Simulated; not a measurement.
# Ca4Ho2, HSE06: a self-consistent calculation at fixed positions

Program: an electronic-structure code (development build), plane waves with its own PAW datasets. The cell is a known structure type with other elements put in, at an estimated volume. It was generated, and needn't be a real material.

## Input

Lengths are in Å, energies in eV and positions fractional. Keys for the starting density, mixing and convergence are left out.

```yaml
crystal:
  lattice:
    - [0.0, 4.25539123, 4.25539123]
    - [4.25539123, 0.0, 4.25539123]
    - [4.25539123, 4.25539123, 0.0]
  atoms:
    - { symbol: Ca, position: [0.625, 0.625, 0.625] }
    - { symbol: Ca, position: [0.125, 0.625, 0.625] }
    - { symbol: Ca, position: [0.625, 0.625, 0.125] }
    - { symbol: Ca, position: [0.625, 0.125, 0.625] }
    - { symbol: Ho, position: [0.0, 0.0, 0.0], spin: 4.0 }
    - { symbol: Ho, position: [0.25, 0.25, 0.25], spin: 4.0 }
kpoints:
  mp_grid: { grid: [4, 4, 4], shift: [0, 0, 0] }
magnetization:
  spin_polarized: true
scf:
  occupations: { method: gaussian, width: 0.2907 }
hamiltonian:
  pseudopotentials: { kind: paw }
  xc: hse06
basis:
  ecutwfc: 420
```

## Result

- Free energy: -29904.2407 eV per cell, -4984.0401 eV per atom (its zero depends on the PAW datasets)
- Energy extrapolated to zero smearing: -29904.1458 eV per cell
- Valence electrons: 82
- k-points at the start of the run: 8
- Spin: collinear
- Total spin moment of the cell: about 11.5 μB

Electrons near each atom are the smooth valence density's integral over a sphere (radii in Å: Ca 1.40, Ho 1.40). The spheres may overlap, only waves up to 11 Å⁻¹ are summed, and the values aren't ionic charges. The spin moments are the program's own, from other spheres that don't overlap.

| Atom | Electrons | Spin moment, μB |
|---|---|---|
| Ca 1 | 8.72 | 0.13 |
| Ca 2 | 8.72 | 0.13 |
| Ca 3 | 8.72 | 0.13 |
| Ca 4 | 8.72 | 0.13 |
| Ho 5 | 18.77 | 4.64 |
| Ho 6 | 18.77 | 4.64 |

Long-wave Fourier components of the smooth valence density, as its integral over the cell times exp(-iG·r), in electrons:

| h k l | d, Å | Re | Im |
|---|---|---|---|
| 0 0 1 | 4.914 | 6.39 | -6.39 |
| 0 1 0 | 4.914 | 6.39 | -6.39 |
| 1 0 0 | 4.914 | 6.39 | -6.39 |
| 1 1 1 | 4.914 | 6.39 | 6.39 |
| 0 1 -1 | 3.009 | 26.7 | 0.00 |
| 1 0 -1 | 3.009 | 26.7 | 0.00 |
| 1 1 2 | 3.009 | 26.7 | 0.00 |
| 1 2 1 | 3.009 | 26.7 | 0.00 |
| 1 -1 0 | 3.009 | 26.7 | 0.00 |
| 2 1 1 | 3.009 | 26.7 | 0.00 |
| 0 1 2 | 2.566 | 18.6 | 18.6 |
| 0 2 1 | 2.566 | 18.6 | 18.6 |
| 1 0 2 | 2.566 | 18.6 | 18.6 |
| 1 1 -1 | 2.566 | 18.6 | -18.6 |

This state isn't known to be the ground state. A hybrid can settle in a wrong state on a partly filled d or f shell, so these values are doubtful.
